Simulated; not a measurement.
# Si2Ho2, a composed functional: a self-consistent calculation at fixed positions

Program: an electronic-structure code (development build), plane waves with its own PAW datasets. The cell is a known structure type with other elements put in, at an estimated volume. It was generated, and needn't be a real material.

## Input

Lengths are in Å, energies in eV and positions fractional. Keys for the starting density, mixing and convergence are left out.

```yaml
crystal:
  lattice:
    - [4.242571, 0.0, 0.0]
    - [2.121285, -5.261964, 0.0]
    - [0.0, 0.0, -3.853779]
  atoms:
    - { symbol: Si, position: [0.0745, 0.851, 0.75] }
    - { symbol: Si, position: [0.9255, 0.149, 0.25] }
    - { symbol: Ho, position: [0.359, 0.282, 0.75] }
    - { symbol: Ho, position: [0.641, 0.718, 0.25] }
kpoints:
  mp_grid: { grid: [5, 4, 5], shift: [0.5, 0.0, 0.0] }
magnetization:
  spin_polarized: false
scf:
  occupations: { method: fermi_dirac, width: 0.0498 }
  lower_state_search: standard
hamiltonian:
  pseudopotentials: { kind: paw }
  xc: { exchange: r2scan, correlation: pbe }
basis:
  ecutwfc: 500
```

## Result

- Free energy: -23933.3355 eV per cell, -5983.3339 eV per atom (its zero depends on the PAW datasets)
- Energy extrapolated to zero smearing: -23933.1881 eV per cell
- Valence electrons: 50
- k-points at the start of the run: 51 (the crystal's symmetry wasn't imposed)
- Spin: not polarised

Electrons near each atom are the smooth valence density's integral over a sphere (radii in Å: Si 1.40, Ho 1.40). The spheres may overlap, only waves up to 11 Å⁻¹ are summed, and the values aren't ionic charges.

| Atom | Electrons |
|---|---|
| Si 1 | 3.50 |
| Si 2 | 3.50 |
| Ho 3 | 18.92 |
| Ho 4 | 18.92 |

Long-wave Fourier components of the smooth valence density, as its integral over the cell times exp(-iG·r), in electrons:

| h k l | d, Å | Re | Im |
|---|---|---|---|
| 0 1 0 | 5.262 | -3.82 | 0.00 |
| 1 0 0 | 3.935 | -16.5 | 0.00 |
| 1 1 0 | 3.935 | -16.5 | 0.00 |
| 0 1 1 | 3.109 | 25.0 | 0.00 |
| 0 1 -1 | 3.109 | -25.0 | 0.00 |
| 1 0 1 | 2.753 | 20.4 | 0.00 |
| 1 0 -1 | 2.753 | -20.4 | 0.00 |
| 1 1 1 | 2.753 | -20.4 | 0.00 |
| 1 1 -1 | 2.753 | 20.4 | 0.00 |
| 1 -1 0 | 2.704 | 22.3 | 0.00 |
| 1 2 0 | 2.704 | 22.3 | 0.00 |
| 0 2 0 | 2.631 | -23.2 | 0.00 |
| 1 -1 1 | 2.213 | 10.1 | 0.00 |
| 1 -1 -1 | 2.213 | -10.1 | 0.00 |

This state isn't known to be the ground state.
